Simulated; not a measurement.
# Zn2B6V2, PBE: a self-consistent calculation at fixed positions

Program: an electronic-structure code (development build), plane waves with its own PAW datasets. The cell is a known structure type with other elements put in, then strained and with its atoms displaced. It was generated, and needn't be a real material.

## Input

Lengths are in Å, energies in eV and positions fractional. Keys for the starting density, mixing and convergence are left out.

```yaml
crystal:
  lattice:
    - [3.069093, -0.010673, 0.002784]
    - [1.565354, -8.861095, 0.056033]
    - [-0.002729, 0.018556, -3.013757]
  atoms:
    - { symbol: Zn, position: [0.215818, 0.594245, 0.777927] }
    - { symbol: Zn, position: [0.77962, 0.400054, 0.231346] }
    - { symbol: B, position: [0.620539, 0.721356, 0.720924] }
    - { symbol: B, position: [0.325198, 0.307904, 0.225473] }
    - { symbol: V, position: [0.960008, 0.13333, 0.733332] }
    - { symbol: V, position: [0.093921, 0.855608, 0.247998] }
    - { symbol: B, position: [0.340961, 0.336791, 0.735975] }
    - { symbol: B, position: [0.693537, 0.658541, 0.229852] }
    - { symbol: B, position: [0.53483, 0.937333, 0.74213] }
    - { symbol: B, position: [0.460252, 0.044416, 0.222712] }
kpoints:
  mp_grid: { grid: [6, 2, 6], shift: [0.0, 0.5, 0.0] }
magnetization:
  spin_polarized: false
scf:
  occupations: { method: fermi_dirac }
  lower_state_search: "off"
hamiltonian:
  pseudopotentials: { kind: paw }
  xc: pbe
basis:
  ecutwfc: 420
```

## Result

- Free energy: -13395.6524 eV per cell, -1339.5652 eV per atom (its zero depends on the PAW datasets)
- Energy extrapolated to zero smearing: -13395.6240 eV per cell
- Valence electrons: 68
- k-points at the start of the run: 36
- Spin: not polarised

Electrons near each atom are the smooth valence density's integral over a sphere (radii in Å: Zn 1.40, B 1.15, V 1.40). The spheres may overlap, only waves up to 11 Å⁻¹ are summed, and the values aren't ionic charges.

| Atom | Electrons |
|---|---|
| Zn 1 | 12.41 |
| Zn 2 | 12.78 |
| B 3 | 3.83 |
| B 4 | 4.20 |
| V 5 | 12.62 |
| V 6 | 12.83 |
| B 7 | 3.77 |
| B 8 | 3.62 |
| B 9 | 3.38 |
| B 10 | 3.28 |

Long-wave Fourier components of the smooth valence density, as its integral over the cell times exp(-iG·r), in electrons:

| h k l | d, Å | Re | Im |
|---|---|---|---|
| 0 1 0 | 8.855 | -2.15 | 0.60 |
| 0 2 0 | 4.428 | 1.13 | 0.98 |
| 1 1 0 | 3.027 | 15.6 | -2.06 |
| 1 0 0 | 3.020 | 12.7 | -2.83 |
| 0 0 1 | 3.014 | 1.90 | -0.14 |
| 0 3 0 | 2.952 | -3.54 | -1.45 |
| 0 1 -1 | 2.864 | -4.26 | 0.10 |
| 0 1 1 | 2.842 | -0.50 | 1.17 |
| 1 2 0 | 2.731 | -6.99 | -1.58 |
| 1 -1 0 | 2.715 | -4.54 | -0.47 |
| 0 2 -1 | 2.506 | -25.0 | -0.78 |
| 0 2 1 | 2.477 | 26.8 | 1.38 |
| 1 3 0 | 2.328 | 4.29 | 1.25 |
| 1 -2 0 | 2.312 | 4.79 | 1.82 |

This state isn't known to be the ground state.
